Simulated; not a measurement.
# Bi2Sb2O8, PBE: a self-consistent calculation at fixed positions

Program: an electronic-structure code (development build), plane waves with its own PAW datasets. The cell is strained, with displaced atoms. It was generated, and needn't be a real material.

## Input

Lengths are in Å, energies in eV and positions fractional. Keys for the starting density, mixing and convergence are left out.

```yaml
crystal:
  lattice:
    - [0.052467, 4.740654, 0.023084]
    - [5.317858, 0.058634, 0.00093]
    - [-1.522376, 2.32581, -5.641819]
  atoms:
    - { symbol: Bi, position: [0.769523, 0.741794, 0.491289] }
    - { symbol: Bi, position: [0.259463, 0.248456, 0.49132] }
    - { symbol: Sb, position: [0.993117, 0.999726, 0.007702] }
    - { symbol: Sb, position: [0.498484, 0.511412, 0.995674] }
    - { symbol: O, position: [0.986721, 0.976569, 0.687982] }
    - { symbol: O, position: [0.198701, 0.537172, 0.312239] }
    - { symbol: O, position: [0.990907, 0.02604, 0.300613] }
    - { symbol: O, position: [0.81163, 0.466324, 0.685576] }
    - { symbol: O, position: [0.338619, 0.183538, 0.885856] }
    - { symbol: O, position: [0.722141, 0.314032, 0.128689] }
    - { symbol: O, position: [0.654967, 0.827327, 0.110642] }
    - { symbol: O, position: [0.270359, 0.666593, 0.867457] }
kpoints:
  mp_grid: { grid: [4, 4, 3], shift: [0.5, 0.5, 0.5] }
magnetization:
  spin_polarized: false
scf:
  occupations: { method: fermi_dirac }
  lower_state_search: "off"
hamiltonian:
  pseudopotentials: { kind: paw }
  xc: pbe
basis:
  ecutwfc: 420
```

## Result

- Free energy: -42295.2605 eV per cell, -3524.6050 eV per atom (its zero depends on the PAW datasets)
- Energy extrapolated to zero smearing: -42295.2605 eV per cell
- Valence electrons: 108
- k-points at the start of the run: 24
- Spin: not polarised

Electrons near each atom are the smooth valence density's integral over a sphere (radii in Å: Bi 1.40, Sb 1.40, O 0.95). The spheres may overlap, only waves up to 11 Å⁻¹ are summed, and the values aren't ionic charges.

| Atom | Electrons |
|---|---|
| Bi 1 | 12.99 |
| Bi 2 | 12.79 |
| Sb 3 | 14.65 |
| Sb 4 | 14.34 |
| O 5 | 5.80 |
| O 6 | 5.86 |
| O 7 | 5.90 |
| O 8 | 5.84 |
| O 9 | 5.81 |
| O 10 | 5.85 |
| O 11 | 5.90 |
| O 12 | 5.87 |

Long-wave Fourier components of the smooth valence density, as the integral over the cell of the density times exp(-iG·r), in electrons:

| h k l | d, Å | Re | Im |
|---|---|---|---|
| 0 0 1 | 5.653 | 8.59 | -1.51 |
| 0 1 0 | 5.128 | -0.36 | 0.40 |
| 0 1 -1 | 4.424 | 1.28 | 1.92 |
| 1 0 0 | 4.386 | 7.41 | 0.83 |
| 1 0 1 | 4.356 | -6.92 | -0.31 |
| 1 1 0 | 3.550 | 9.30 | 2.49 |
| 1 -1 1 | 3.468 | 8.64 | 2.63 |
| 0 1 1 | 3.380 | 0.88 | -1.06 |
| 1 1 1 | 3.189 | 35.2 | -0.80 |
| 1 -1 0 | 3.152 | 35.6 | 0.50 |
| 1 0 -1 | 2.964 | -12.9 | 0.45 |
| 1 0 2 | 2.936 | 13.0 | -1.35 |
| 1 1 -1 | 2.852 | 23.9 | -0.59 |
| 0 0 2 | 2.826 | 19.3 | 0.72 |

This state isn't known to be the ground state.
